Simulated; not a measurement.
# Ag5Ba2LaS5Se, PBE: a self-consistent calculation at fixed positions

Program: an electronic-structure code (development build), plane waves with its own PAW datasets. The cell is a crystal's, with a point defect. It was generated, and needn't be a real material.

## Input

Lengths are in Å, energies in eV and positions fractional. Keys for the starting density, mixing and convergence are left out.

```yaml
crystal:
  lattice:
    - [-0.02419, 4.110434, 0.018424]
    - [6.862737, -2.094997, 0.001314]
    - [0.909277, -0.054057, -10.956297]
  atoms:
    - { symbol: Ag, position: [0.997103, 0.040154, 0.74662] }
    - { symbol: Ag, position: [0.950176, 0.955496, 0.255759] }
    - { symbol: Ag, position: [0.002702, 0.007834, 0.998907] }
    - { symbol: Ba, position: [0.229065, 0.500789, 0.285701] }
    - { symbol: Ba, position: [0.756635, 0.494284, 0.701016] }
    - { symbol: La, position: [0.498146, 0.982256, 0.498447] }
    - { symbol: S, position: [0.129465, 0.295263, 0.905504] }
    - { symbol: S, position: [0.841057, 0.693499, 0.107761] }
    - { symbol: S, position: [0.15533, 0.270798, 0.554699] }
    - { symbol: S, position: [0.84005, 0.719917, 0.447497] }
    - { symbol: Ag, position: [0.339464, 0.694554, 0.952604] }
    - { symbol: Ag, position: [0.649464, 0.27905, 0.035881] }
    - { symbol: Se, position: [0.438858, 0.844162, 0.730629] }
    - { symbol: S, position: [0.557005, 0.189022, 0.256946] }
kpoints:
  mp_grid: { grid: [5, 3, 2], shift: [0.5, 0.5, 0.0] }
magnetization:
  spin_polarized: false
scf:
  occupations: { method: fermi_dirac, width: 0.0307 }
  lower_state_search: "off"
hamiltonian:
  pseudopotentials: { kind: paw }
  xc: pbe
total_charge: 1
basis:
  ecutwfc: 420
```

## Result

- Free energy: -66105.0184 eV per cell, -4721.7870 eV per atom (its zero depends on the PAW datasets)
- Energy extrapolated to zero smearing: -66105.0100 eV per cell
- Valence electrons: 171
- k-points at the start of the run: 16
- Spin: not polarised

Electrons near each atom are the smooth valence density's integral over a sphere (radii in Å: Ag 1.40, Ba 1.40, La 1.40, S 1.32, Se 1.40). The spheres may overlap, only waves up to 11 Å⁻¹ are summed, and the values aren't ionic charges.

| Atom | Electrons |
|---|---|
| Ag 1 | 18.27 |
| Ag 2 | 18.09 |
| Ag 3 | 18.37 |
| Ba 4 | 7.39 |
| Ba 5 | 7.38 |
| La 6 | 8.29 |
| S 7 | 5.58 |
| S 8 | 5.37 |
| S 9 | 5.35 |
| S 10 | 5.40 |
| Ag 11 | 17.98 |
| Ag 12 | 18.10 |
| Se 13 | 15.37 |
| S 14 | 5.38 |

Long-wave Fourier components of the smooth valence density, as its integral over the cell times exp(-iG·r), in electrons:

| h k l | d, Å | Re | Im |
|---|---|---|---|
| 0 0 1 | 10.957 | 34.1 | 10.5 |
| 0 1 0 | 6.828 | 40.1 | 6.85 |
| 0 1 1 | 6.018 | -5.72 | 1.57 |
| 0 1 -1 | 5.595 | 8.06 | -9.94 |
| 0 0 2 | 5.479 | -0.07 | -1.40 |
| 0 1 2 | 4.453 | -25.5 | -10.9 |
| 0 1 -2 | 4.113 | -5.59 | -7.61 |
| 1 -1 0 | 3.948 | 14.4 | 10.9 |
| 1 0 0 | 3.924 | 15.5 | 1.05 |
| 1 -1 -1 | 3.752 | 15.1 | 9.04 |
| 1 0 1 | 3.712 | 16.8 | -8.13 |
| 1 0 -1 | 3.677 | -7.86 | 7.26 |
| 1 -1 1 | 3.677 | -13.9 | -7.88 |
| 0 0 3 | 3.652 | 36.7 | -4.38 |

This state isn't known to be the ground state.
